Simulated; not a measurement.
# Ge2Rh2Tb, a composed functional: a self-consistent calculation at fixed positions

Program: an electronic-structure code (development build), plane waves with its own PAW datasets. The cell is strained, with displaced atoms. It was generated, and needn't be a real material.

## Input

Lengths are in Å, energies in eV and positions fractional. Keys for the starting density, mixing and convergence are left out.

```yaml
crystal:
  lattice:
    - [0.000524, 4.028912, 0.006601]
    - [4.027896, 0.000524, -0.004195]
    - [2.019446, 2.006479, -5.017408]
  atoms:
    - { symbol: Ge, position: [0.376673, 0.354647, 0.235334] }
    - { symbol: Ge, position: [0.593581, 0.623045, 0.758983] }
    - { symbol: Rh, position: [0.723959, 0.252507, 0.49527] }
    - { symbol: Rh, position: [0.246505, 0.732379, 0.496609] }
    - { symbol: Tb, position: [0.027809, 0.997315, 0.973465] }
kpoints:
  mp_grid: { grid: [5, 5, 4], shift: [0.5, 0.5, 0.5] }
magnetization:
  spin_polarized: false
scf:
  occupations: { method: methfessel_paxton, width: 0.0113 }
  lower_state_search: "off"
hamiltonian:
  pseudopotentials: { kind: paw }
  xc: { exchange: { slater: 0.77, b88: 0.23 }, correlation: pbesol }
basis:
  ecutwfc: 420
```

## Result

- Free energy: -30734.7745 eV per cell, -6146.9549 eV per atom (its zero depends on the PAW datasets)
- Energy extrapolated to zero smearing: -30734.7742 eV per cell
- Valence electrons: 81
- k-points at the start of the run: 50
- Spin: not polarised

Electrons near each atom are the smooth valence density's integral over a sphere (radii in Å: Ge 1.40, Rh 1.40, Tb 1.40). The spheres may overlap, only waves up to 11 Å⁻¹ are summed, and the values aren't ionic charges.

| Atom | Electrons |
|---|---|
| Ge 1 | 13.57 |
| Ge 2 | 13.60 |
| Rh 3 | 16.59 |
| Rh 4 | 16.59 |
| Tb 5 | 16.93 |

Long-wave Fourier components of the smooth valence density, as the integral over the cell of the density times exp(-iG·r), in electrons:

| h k l | d, Å | Re | Im |
|---|---|---|---|
| 0 0 1 | 5.019 | -11.5 | 1.88 |
| 1 0 0 | 3.743 | -5.20 | -4.10 |
| 0 1 1 | 3.741 | -2.35 | 1.07 |
| 0 1 0 | 3.735 | -2.42 | -0.84 |
| 1 0 1 | 3.735 | 0.65 | -1.56 |
| 1 1 1 | 2.849 | 9.42 | 0.10 |
| 1 -1 0 | 2.848 | 9.19 | -2.62 |
| 1 0 -1 | 2.578 | 20.9 | -2.59 |
| 0 1 2 | 2.576 | 18.1 | 4.42 |
| 0 1 -1 | 2.571 | 23.5 | -0.85 |
| 1 0 2 | 2.570 | 20.3 | 2.91 |
| 0 0 2 | 2.509 | 10.1 | 3.54 |
| 1 -1 -1 | 2.481 | 30.7 | -3.06 |
| 1 1 0 | 2.478 | 28.0 | 1.06 |

This state isn't known to be the ground state. Spin polarisation was switched off, and a magnetic state may lie much lower.
